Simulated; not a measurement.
# Cu2Bi4O8, a composed functional: a self-consistent calculation at fixed positions

Program: an electronic-structure code (development build), plane waves with its own PAW datasets. The cell is a slab in vacuum. It was generated, and needn't be a real material.

## Input

Lengths are in Å, energies in eV and positions fractional. Keys for the starting density, mixing and convergence are left out.

```yaml
crystal:
  lattice:
    - [6.828603, 0.0, 0.0]
    - [-1.243796, 6.964079, 0.0]
    - [0.0, 0.0, 21.11600162]
  atoms:
    - { symbol: Cu, position: [0.028429, 0.004775, 0.40253833], spin: 1.0 }
    - { symbol: Cu, position: [0.159937, 0.838547, 0.51428504], spin: -1.0 }
    - { symbol: Bi, position: [0.893529, 0.427098, 0.43790056], spin: 0.0 }
    - { symbol: Bi, position: [0.497896, 0.853502, 0.40615579], spin: 0.0 }
    - { symbol: Bi, position: [0.319725, 0.322685, 0.51930694], spin: 0.0 }
    - { symbol: Bi, position: [0.705702, 0.94013, 0.55543399], spin: 0.0 }
    - { symbol: O, position: [0.085255, 0.035948, 0.54422485], spin: 0.0 }
    - { symbol: O, position: [0.87878, 0.717052, 0.52265814], spin: 0.0 }
    - { symbol: O, position: [0.20665, 0.600556, 0.47689383], spin: 0.0 }
    - { symbol: O, position: [0.433425, 0.965237, 0.48162081], spin: 0.0 }
    - { symbol: O, position: [0.151165, 0.217075, 0.41311464], spin: 0.0 }
    - { symbol: O, position: [0.789048, 0.99611, 0.44631213], spin: 0.0 }
    - { symbol: O, position: [0.180728, 0.444673, 0.59746167], spin: 0.0 }
    - { symbol: O, position: [0.563019, 0.640064, 0.57560155], spin: 0.0 }
kpoints:
  mp_grid: { grid: [3, 3, 1], shift: [0.0, 0.0, 0.0] }
magnetization:
  spin_polarized: true
scf:
  occupations: { method: methfessel_paxton, width: 0.0799 }
hamiltonian:
  pseudopotentials: { kind: paw }
  xc: { exchange: { b88: 0.62, pbe: 0.38 }, correlation: lda }
efield:
  axis: 3
  dipole_correction: true
  amplitude: -0.111
basis:
  ecutwfc: 420
```

## Result

- Free energy: -68007.2354 eV per cell, -4857.6597 eV per atom (its zero depends on the PAW datasets)
- Energy extrapolated to zero smearing: -68007.2362 eV per cell
- Valence electrons: 146
- k-points at the start of the run: 5
- Spin: collinear
- Total spin moment of the cell: about -1.4 μB

Electrons near each atom are the smooth valence density's integral over a sphere (radii in Å: Cu 1.40, Bi 1.40, O 0.95). The spheres may overlap, only waves up to 11 Å⁻¹ are summed, and the values aren't ionic charges. The spin moments are the program's own, from other spheres that don't overlap.

| Atom | Electrons | Spin moment, μB |
|---|---|---|
| Cu 1 | 19.57 | -0.12 |
| Cu 2 | 19.44 | 0.06 |
| Bi 3 | 12.52 | -0.03 |
| Bi 4 | 13.02 | 0.00 |
| Bi 5 | 12.58 | 0.01 |
| Bi 6 | 12.61 | 0.00 |
| O 7 | 5.66 | 0.01 |
| O 8 | 5.50 | -0.03 |
| O 9 | 5.56 | -0.01 |
| O 10 | 5.79 | 0.00 |
| O 11 | 5.72 | -0.08 |
| O 12 | 5.63 | -0.02 |
| O 13 | 5.36 | -0.64 |
| O 14 | 5.40 | -0.39 |

Long-wave Fourier components of the smooth valence density, as its integral over the cell times exp(-iG·r), in electrons:

| h k l | d, Å | Re | Im |
|---|---|---|---|
| 0 0 1 | 21.116 | -133 | -13.9 |
| 0 0 2 | 10.558 | 98.8 | 21.2 |
| 0 0 3 | 7.039 | -55.1 | -18.4 |
| 0 1 0 | 6.964 | 32.7 | 18.3 |
| 1 0 0 | 6.722 | 22.8 | -18.9 |
| 0 1 1 | 6.614 | -31.0 | -29.4 |
| 0 1 -1 | 6.614 | -26.9 | -5.37 |
| 1 0 1 | 6.405 | -20.3 | 9.44 |
| 1 0 -1 | 6.405 | -20.8 | 26.7 |
| 0 1 2 | 5.813 | 23.7 | 33.2 |
| 0 1 -2 | 5.813 | 14.6 | -2.86 |
| 1 0 2 | 5.670 | 13.7 | -1.69 |
| 1 0 -2 | 5.670 | 15.1 | -30.8 |
| 1 -1 0 | 5.327 | 13.4 | 12.3 |

This state isn't known to be the ground state.
